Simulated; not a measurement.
# F6NaMnCs2, a composed functional +U: a self-consistent calculation at fixed positions

Program: an electronic-structure code (development build), plane waves with its own PAW datasets. The cell is a slab in vacuum. It was generated, and needn't be a real material.

## Input

Lengths are in Å, energies in eV and positions fractional. Keys for the starting density, mixing and convergence are left out.

```yaml
crystal:
  lattice:
    - [6.103388, 0.0, 0.0]
    - [3.097643, 5.26369, 0.0]
    - [0.0, 0.0, 12.762709]
  atoms:
    - { symbol: F, position: [0.815969, 0.27498, 0.048881] }
    - { symbol: F, position: [0.234462, 0.820968, 0.033316] }
    - { symbol: F, position: [0.463505, 0.995888, 0.257424] }
    - { symbol: F, position: [0.011565, 0.4416, 0.262829] }
    - { symbol: F, position: [0.453272, 0.411624, 0.26571] }
    - { symbol: F, position: [0.826695, 0.82033, 0.046547] }
    - { symbol: Na, position: [0.630029, 0.649639, 0.155823] }
    - { symbol: Mn, position: [0.278694, 0.323067, 0.34786], spin: 4.5 }
    - { symbol: Cs, position: [0.293973, 0.287557, 0.058201] }
    - { symbol: Cs, position: [0.975087, 0.961976, 0.238785] }
kpoints:
  mp_grid: { grid: [4, 4, 1], shift: [0.0, 0.0, 0.0] }
magnetization:
  spin_polarized: true
scf:
  occupations: { method: fermi_dirac }
hamiltonian:
  pseudopotentials: { kind: paw }
  xc: { exchange: r2scan, correlation: pbe }
  hubbard:
    projectors: all-electron-ortho-atomic
    sites: [{ species: Mn, l: d, u_eff: 1.33 }]
basis:
  ecutwfc: 500
```

## Result

- Free energy: -21625.7847 eV per cell, -2162.5785 eV per atom (its zero depends on the PAW datasets)
- Energy extrapolated to zero smearing: -21625.7370 eV per cell
- Valence electrons: 84
- k-points at the start of the run: 10
- Spin: collinear
- Total spin moment of the cell: about 4.0 μB

Electrons near each atom are the smooth valence density's integral over a sphere (radii in Å: F 0.96, Na 1.40, Mn 1.40, Cs 1.40). The spheres may overlap, only waves up to 11 Å⁻¹ are summed, and the values aren't ionic charges. The spin moments are the program's own, from other spheres that don't overlap.

| Atom | Electrons | Spin moment, μB |
|---|---|---|
| F 1 | 6.62 | -0.27 |
| F 2 | 6.55 | -0.41 |
| F 3 | 6.75 | 0.04 |
| F 4 | 6.81 | 0.07 |
| F 5 | 6.82 | 0.07 |
| F 6 | 6.59 | -0.33 |
| Na 7 | 8.27 | 0.00 |
| Mn 8 | 14.93 | 3.63 |
| Cs 9 | 6.71 | 0.00 |
| Cs 10 | 6.71 | 0.00 |

Eigenvalues of the Hubbard occupation matrices (spin up; spin down):

- Mn 8 3d: 0.97 0.98 0.99 1.00 1.00; 0.04 0.05 0.06 0.08 0.12

Long-wave Fourier components of the smooth valence density, as its integral over the cell times exp(-iG·r), in electrons:

| h k l | d, Å | Re | Im |
|---|---|---|---|
| 0 0 1 | 12.763 | 23.9 | -56.8 |
| 0 0 2 | 6.381 | -12.0 | -7.77 |
| 1 1 0 | 5.300 | -11.9 | 5.98 |
| 0 1 0 | 5.264 | -6.29 | -9.77 |
| 1 0 0 | 5.260 | -3.13 | -10.1 |
| 1 1 1 | 4.895 | 12.9 | 5.93 |
| 1 1 -1 | 4.895 | 4.24 | -19.0 |
| 0 1 1 | 4.866 | -4.30 | 17.8 |
| 0 1 -1 | 4.866 | 14.3 | 3.30 |
| 1 0 1 | 4.863 | -4.42 | 15.9 |
| 1 0 -1 | 4.863 | 11.9 | 4.87 |
| 0 0 3 | 4.254 | 23.1 | 0.75 |
| 1 1 2 | 4.077 | -1.31 | -11.0 |
| 1 1 -2 | 4.077 | 22.7 | 7.91 |

This state isn't known to be the ground state.
